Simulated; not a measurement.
# Cs2, revPBE: a self-consistent calculation at fixed positions

Program: an electronic-structure code (development build), plane waves with its own PAW datasets. The cell is a known structure type with other elements put in, at an estimated volume. It was generated, and needn't be a real material.

## Input

Lengths are in Å, energies in eV and positions fractional. Keys for the starting density, mixing and convergence are left out.

```yaml
crystal:
  lattice:
    - [1.842245, 3.190861, 0.0]
    - [-1.842245, 3.190861, 0.0]
    - [0.0, 0.0, 6.948492]
  atoms:
    - { symbol: Cs, position: [0.33333, 0.33334, 0.25] }
    - { symbol: Cs, position: [0.66666, 0.66667, 0.75] }
kpoints:
  mp_grid: { grid: [6, 6, 3], shift: [0.0, 0.0, 0.5] }
magnetization:
  spin_polarized: false
scf:
  occupations: { method: gaussian, width: 0.0605 }
  lower_state_search: "off"
hamiltonian:
  pseudopotentials: { kind: paw }
  xc: revpbe
basis:
  ecutwfc: 420
```

## Result

- Free energy: -11352.9023 eV per cell, -5676.4511 eV per atom (its zero depends on the PAW datasets)
- Energy extrapolated to zero smearing: -11352.9007 eV per cell
- Valence electrons: 18
- k-points at the start of the run: 14
- Spin: not polarised

Electrons near each atom are the smooth valence density's integral over a sphere (radii in Å: Cs 1.40). The spheres may overlap, only waves up to 11 Å⁻¹ are summed, and the values aren't ionic charges.

| Atom | Electrons |
|---|---|
| Cs 1 | 6.75 |
| Cs 2 | 6.75 |

Long-wave Fourier components of the smooth valence density, as its integral over the cell times exp(-iG·r), in electrons:

| h k l | d, Å | Re | Im |
|---|---|---|---|
| 0 0 2 | 3.474 | -7.41 | 0.00 |
| 0 1 0 | 3.191 | -3.21 | 0.00 |
| 1 0 0 | 3.191 | -3.21 | 0.00 |
| 1 1 0 | 3.191 | -3.21 | 0.00 |
| 0 1 1 | 2.900 | -4.75 | 0.00 |
| 0 1 -1 | 2.900 | 4.75 | 0.00 |
| 1 0 1 | 2.900 | -4.75 | 0.00 |
| 1 0 -1 | 2.900 | 4.75 | 0.00 |
| 1 1 1 | 2.900 | 4.75 | 0.00 |
| 1 1 -1 | 2.900 | -4.75 | 0.00 |
| 0 1 2 | 2.350 | 1.54 | 0.00 |
| 0 1 -2 | 2.350 | 1.54 | 0.00 |
| 1 0 2 | 2.350 | 1.54 | 0.00 |
| 1 0 -2 | 2.350 | 1.54 | 0.00 |

This state isn't known to be the ground state.
